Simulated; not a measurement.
# YSi2, r2SCAN: a self-consistent calculation at fixed positions

Program: an electronic-structure code (development build), plane waves with its own PAW datasets. The cell is strained, with displaced atoms. It was generated, and needn't be a real material.

## Input

Lengths are in Å, energies in eV and positions fractional. Keys for the starting density, mixing and convergence are left out.

```yaml
crystal:
  lattice:
    - [3.595434, 0.023195, -0.098679]
    - [-1.777629, 3.274042, 0.076851]
    - [-0.106666, 0.034339, 4.137634]
  atoms:
    - { symbol: "Y", position: [0.899803, 0.927014, 0.004518] }
    - { symbol: Si, position: [0.329808, 0.660791, 0.475523] }
    - { symbol: Si, position: [0.626907, 0.25129, 0.506354] }
kpoints:
  mp_grid: { grid: [6, 6, 4], shift: [0.0, 0.5, 0.0] }
magnetization:
  spin_polarized: false
scf:
  occupations: { method: cold, width: 0.0255 }
  lower_state_search: "off"
hamiltonian:
  pseudopotentials: { kind: paw }
  xc: r2scan
basis:
  ecutwfc: 500
```

## Result

- Free energy: -5137.7540 eV per cell, -1712.5847 eV per atom (its zero depends on the PAW datasets)
- Energy extrapolated to zero smearing: -5137.7540 eV per cell
- Valence electrons: 19
- k-points at the start of the run: 72
- Spin: not polarised

Electrons near each atom are the smooth valence density's integral over a sphere (radii in Å: Y 1.40, Si 1.40). The spheres may overlap, only waves up to 11 Å⁻¹ are summed, and the values aren't ionic charges.

| Atom | Electrons |
|---|---|
| Y 1 | 9.13 |
| Si 2 | 4.30 |
| Si 3 | 4.28 |

Long-wave Fourier components of the smooth valence density, as its integral over the cell times exp(-iG·r), in electrons:

| h k l | d, Å | Re | Im |
|---|---|---|---|
| 0 0 1 | 4.133 | 2.96 | -0.45 |
| 0 1 0 | 3.285 | 4.52 | 2.40 |
| 1 0 0 | 3.169 | 2.92 | 3.12 |
| 1 -1 0 | 3.134 | 3.88 | 1.20 |
| 0 1 1 | 2.593 | 4.40 | 1.96 |
| 1 -1 -1 | 2.566 | 4.92 | 0.71 |
| 1 0 -1 | 2.563 | 4.32 | 2.69 |
| 0 1 -1 | 2.550 | 3.89 | 2.02 |
| 1 0 1 | 2.469 | 3.89 | 2.38 |
| 1 -1 1 | 2.434 | 4.59 | 0.48 |
| 0 0 2 | 2.066 | 3.10 | -0.15 |
| 1 1 0 | 1.881 | 1.00 | 2.12 |
| 1 -2 0 | 1.859 | 2.11 | -0.60 |
| 2 -1 0 | 1.796 | 1.25 | 1.55 |

This state isn't known to be the ground state.
